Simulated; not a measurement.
# S4Cs2Pd3, PBE: a self-consistent calculation at fixed positions

Program: an electronic-structure code (development build), plane waves with its own PAW datasets. The cell matches entry 1534322 of the Crystallography Open Database, at 1.011 times its volume per atom.

## Input

Lengths are in Å, energies in eV and positions fractional. Keys for the starting density, mixing and convergence are left out.

```yaml
crystal:
  lattice:
    - [3.147548, 0.0, 5.32646]
    - [3.148803, -7.035254, 0.0]
    - [3.150057, 0.0, -5.32646]
  atoms:
    - { symbol: S, position: [0.557, 0.214, 0.22] }
    - { symbol: S, position: [0.229, 0.214, 0.566] }
    - { symbol: S, position: [0.443, 0.786, 0.78] }
    - { symbol: S, position: [0.771, 0.786, 0.434] }
    - { symbol: Cs, position: [0.163, 0.674, 0.163] }
    - { symbol: Cs, position: [0.837, 0.326, 0.837] }
    - { symbol: Pd, position: [0.5, 0.0, 0.5] }
    - { symbol: Pd, position: [0.0, 0.0, 0.5] }
    - { symbol: Pd, position: [0.5, 0.0, 0.0] }
kpoints:
  mp_grid: { grid: [4, 3, 4], shift: [0.0, 0.5, 0.0] }
magnetization:
  spin_polarized: false
scf:
  occupations: { method: fermi_dirac }
  lower_state_search: "off"
hamiltonian:
  pseudopotentials: { kind: paw }
  xc: pbe
basis:
  ecutwfc: 420
```

## Result

- Free energy: -35875.2068 eV per cell, -3986.1341 eV per atom (its zero depends on the PAW datasets)
- Energy extrapolated to zero smearing: -35875.2062 eV per cell
- Valence electrons: 96
- k-points at the start of the run: 26
- Spin: not polarised

Electrons near each atom are the smooth valence density's integral over a sphere (radii in Å: S 1.32, Cs 1.40, Pd 1.40). The spheres may overlap, only waves up to 11 Å⁻¹ are summed, and the values aren't ionic charges.

| Atom | Electrons |
|---|---|
| S 1 | 5.46 |
| S 2 | 5.46 |
| S 3 | 5.46 |
| S 4 | 5.46 |
| Cs 5 | 6.69 |
| Cs 6 | 6.69 |
| Pd 7 | 17.55 |
| Pd 8 | 17.49 |
| Pd 9 | 17.59 |

Long-wave Fourier components of the smooth valence density, as the integral over the cell of the density times exp(-iG·r), in electrons:

| h k l | d, Å | Re | Im |
|---|---|---|---|
| 0 1 0 | 7.035 | 47.6 | 0.00 |
| 1 0 -1 | 5.327 | -13.1 | 0.00 |
| 0 0 1 | 5.059 | -15.8 | 0.00 |
| 0 1 1 | 5.059 | -15.8 | 0.00 |
| 1 0 0 | 5.058 | -16.5 | 0.00 |
| 1 1 0 | 5.058 | -16.5 | 0.00 |
| 1 1 -1 | 4.247 | -20.6 | 0.00 |
| 1 -1 -1 | 4.247 | -20.6 | 0.00 |
| 0 1 -1 | 3.547 | -18.2 | 0.00 |
| 0 2 1 | 3.547 | -18.2 | 0.00 |
| 1 2 0 | 3.547 | -17.9 | 0.00 |
| 1 -1 0 | 3.547 | -17.9 | 0.00 |
| 0 2 0 | 3.518 | 22.4 | 0.00 |
| 1 1 1 | 3.149 | 5.69 | 0.00 |

This state isn't known to be the ground state.
